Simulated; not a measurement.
# C4B4Dy2, a composed functional +U: a self-consistent calculation at fixed positions

Program: an electronic-structure code (development build), plane waves with its own PAW datasets. The cell matches entry 1522266 of the Crystallography Open Database, at 1.011 times its volume per atom.

## Input

Lengths are in Å, energies in eV and positions fractional. Keys for the starting density, mixing and convergence are left out.

```yaml
crystal:
  lattice:
    - [5.360754, 0.0, 0.0]
    - [0.0, 5.360754, 0.0]
    - [0.0, 0.0, 3.554435]
  atoms:
    - { symbol: C, position: [0.163, 0.663, 0.5] }
    - { symbol: C, position: [0.337, 0.163, 0.5] }
    - { symbol: C, position: [0.837, 0.337, 0.5] }
    - { symbol: C, position: [0.663, 0.837, 0.5] }
    - { symbol: B, position: [0.364, 0.864, 0.5] }
    - { symbol: B, position: [0.136, 0.364, 0.5] }
    - { symbol: B, position: [0.636, 0.136, 0.5] }
    - { symbol: B, position: [0.864, 0.636, 0.5] }
    - { symbol: Dy, position: [0.0, 0.0, 0.0] }
    - { symbol: Dy, position: [0.5, 0.5, 0.0] }
kpoints:
  mp_grid: { grid: [4, 4, 5], shift: [0.0, 0.0, 0.5] }
magnetization:
  spin_polarized: false
scf:
  occupations: { method: fermi_dirac, width: 0.0162 }
hamiltonian:
  pseudopotentials: { kind: paw }
  xc: { exchange: r2scan, correlation: pbe }
  hubbard:
    projectors: all-electron-ortho-atomic
    sites: [{ species: C, l: p, u_eff: 3.65 }]
basis:
  ecutwfc: 500
```

## Result

- Free energy: -22852.2229 eV per cell, -2285.2223 eV per atom (its zero depends on the PAW datasets)
- Energy extrapolated to zero smearing: -22852.2024 eV per cell
- Valence electrons: 68
- k-points at the start of the run: 42 (the crystal's symmetry wasn't imposed)
- Spin: not polarised

Electrons near each atom are the smooth valence density's integral over a sphere (radii in Å: C 1.06, B 1.15, Dy 1.40). The spheres may overlap, only waves up to 11 Å⁻¹ are summed, and the values aren't ionic charges.

| Atom | Electrons |
|---|---|
| C 1 | 4.37 |
| C 2 | 4.37 |
| C 3 | 4.37 |
| C 4 | 4.37 |
| B 5 | 3.80 |
| B 6 | 3.80 |
| B 7 | 3.80 |
| B 8 | 3.80 |
| Dy 9 | 17.91 |
| Dy 10 | 17.91 |

Eigenvalues of the Hubbard occupation matrices (for one spin):

- C 1 2p: 0.56 0.57 0.60
- C 2 2p: 0.56 0.57 0.60
- C 3 2p: 0.56 0.57 0.60
- C 4 2p: 0.56 0.57 0.60

Long-wave Fourier components of the smooth valence density, as its integral over the cell times exp(-iG·r), in electrons:

| h k l | d, Å | Re | Im |
|---|---|---|---|
| 1 1 0 | 3.791 | 22.8 | 0.00 |
| 1 -1 0 | 3.791 | 22.8 | 0.00 |
| 0 0 1 | 3.554 | 10.0 | 0.00 |
| 0 2 0 | 2.680 | 18.3 | 0.00 |
| 2 0 0 | 2.680 | 18.3 | 0.00 |
| 1 1 1 | 2.593 | 26.6 | 0.00 |
| 1 1 -1 | 2.593 | 26.6 | 0.00 |
| 1 -1 1 | 2.593 | 26.6 | 0.00 |
| 1 -1 -1 | 2.593 | 26.6 | 0.00 |
| 1 2 0 | 2.397 | -3.00 | 0.00 |
| 1 -2 0 | 2.397 | 3.01 | 0.00 |
| 2 1 0 | 2.397 | 3.00 | 0.00 |
| 2 -1 0 | 2.397 | -3.01 | 0.00 |
| 0 2 1 | 2.140 | 21.9 | 0.00 |

This state isn't known to be the ground state.
